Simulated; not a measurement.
# YNb6Sn6, PBE: a self-consistent calculation at fixed positions

Program: an electronic-structure code (development build), plane waves with its own PAW datasets. The cell is strained, with displaced atoms. It was generated, and needn't be a real material.

## Input

Lengths are in Å, energies in eV and positions fractional. Keys for the starting density, mixing and convergence are left out.

```yaml
crystal:
  lattice:
    - [2.894532, 5.189146, -0.092668]
    - [-2.677739, 5.063981, 0.066409]
    - [-0.26284, -0.025049, 9.481838]
  atoms:
    - { symbol: "Y", position: [0.010769, 0.974134, 0.510286] }
    - { symbol: Nb, position: [0.550016, 0.503605, 0.254193] }
    - { symbol: Nb, position: [0.532854, 0.023411, 0.289315] }
    - { symbol: Nb, position: [0.025936, 0.550767, 0.241966] }
    - { symbol: Nb, position: [0.012469, 0.523749, 0.733872] }
    - { symbol: Nb, position: [0.517684, 0.953836, 0.750613] }
    - { symbol: Nb, position: [0.52708, 0.489228, 0.72559] }
    - { symbol: Sn, position: [0.007066, 0.003254, 0.162925] }
    - { symbol: Sn, position: [0.942295, 0.061507, 0.842098] }
    - { symbol: Sn, position: [0.658583, 0.715921, 0.015128] }
    - { symbol: Sn, position: [0.345408, 0.339841, 0.987906] }
    - { symbol: Sn, position: [0.61985, 0.723983, 0.489926] }
    - { symbol: Sn, position: [0.344992, 0.311941, 0.501134] }
kpoints:
  mp_grid: { grid: [4, 4, 2], shift: [0.0, 0.0, 0.0] }
magnetization:
  spin_polarized: false
scf:
  occupations: { method: fermi_dirac }
  lower_state_search: "off"
hamiltonian:
  pseudopotentials: { kind: paw }
  xc: pbe
basis:
  ecutwfc: 420
```

## Result

- Free energy: -67306.1801 eV per cell, -5177.3985 eV per atom (its zero depends on the PAW datasets)
- Energy extrapolated to zero smearing: -67306.0604 eV per cell
- Valence electrons: 173
- k-points at the start of the run: 20
- Spin: not polarised

Electrons near each atom are the smooth valence density's integral over a sphere (radii in Å: Y 1.40, Nb 1.40, Sn 1.40). The spheres may overlap, only waves up to 11 Å⁻¹ are summed, and the values aren't ionic charges.

| Atom | Electrons |
|---|---|
| Y 1 | 8.89 |
| Nb 2 | 11.42 |
| Nb 3 | 11.77 |
| Nb 4 | 11.48 |
| Nb 5 | 11.42 |
| Nb 6 | 11.60 |
| Nb 7 | 11.53 |
| Sn 8 | 12.42 |
| Sn 9 | 12.43 |
| Sn 10 | 12.44 |
| Sn 11 | 12.34 |
| Sn 12 | 12.83 |
| Sn 13 | 12.71 |

Long-wave Fourier components of the smooth valence density, as its integral over the cell times exp(-iG·r), in electrons:

| h k l | d, Å | Re | Im |
|---|---|---|---|
| 0 0 1 | 9.470 | -1.80 | -0.37 |
| 1 1 0 | 5.123 | -13.0 | 6.51 |
| 1 0 0 | 4.979 | -16.5 | 7.12 |
| 0 1 0 | 4.801 | -4.81 | 4.62 |
| 0 0 2 | 4.735 | -15.4 | -0.57 |
| 1 1 -1 | 4.512 | 2.49 | 0.41 |
| 1 0 -1 | 4.505 | 9.12 | 3.52 |
| 1 1 1 | 4.500 | 7.56 | 0.29 |
| 0 1 1 | 4.366 | 5.10 | -3.02 |
| 1 0 1 | 4.316 | 8.74 | 2.82 |
| 0 1 -1 | 4.204 | -2.39 | -1.52 |
| 1 0 -2 | 3.524 | -6.77 | -1.13 |
| 1 1 -2 | 3.483 | -5.63 | 3.79 |
| 1 1 2 | 3.471 | -10.4 | -3.88 |

This state isn't known to be the ground state.
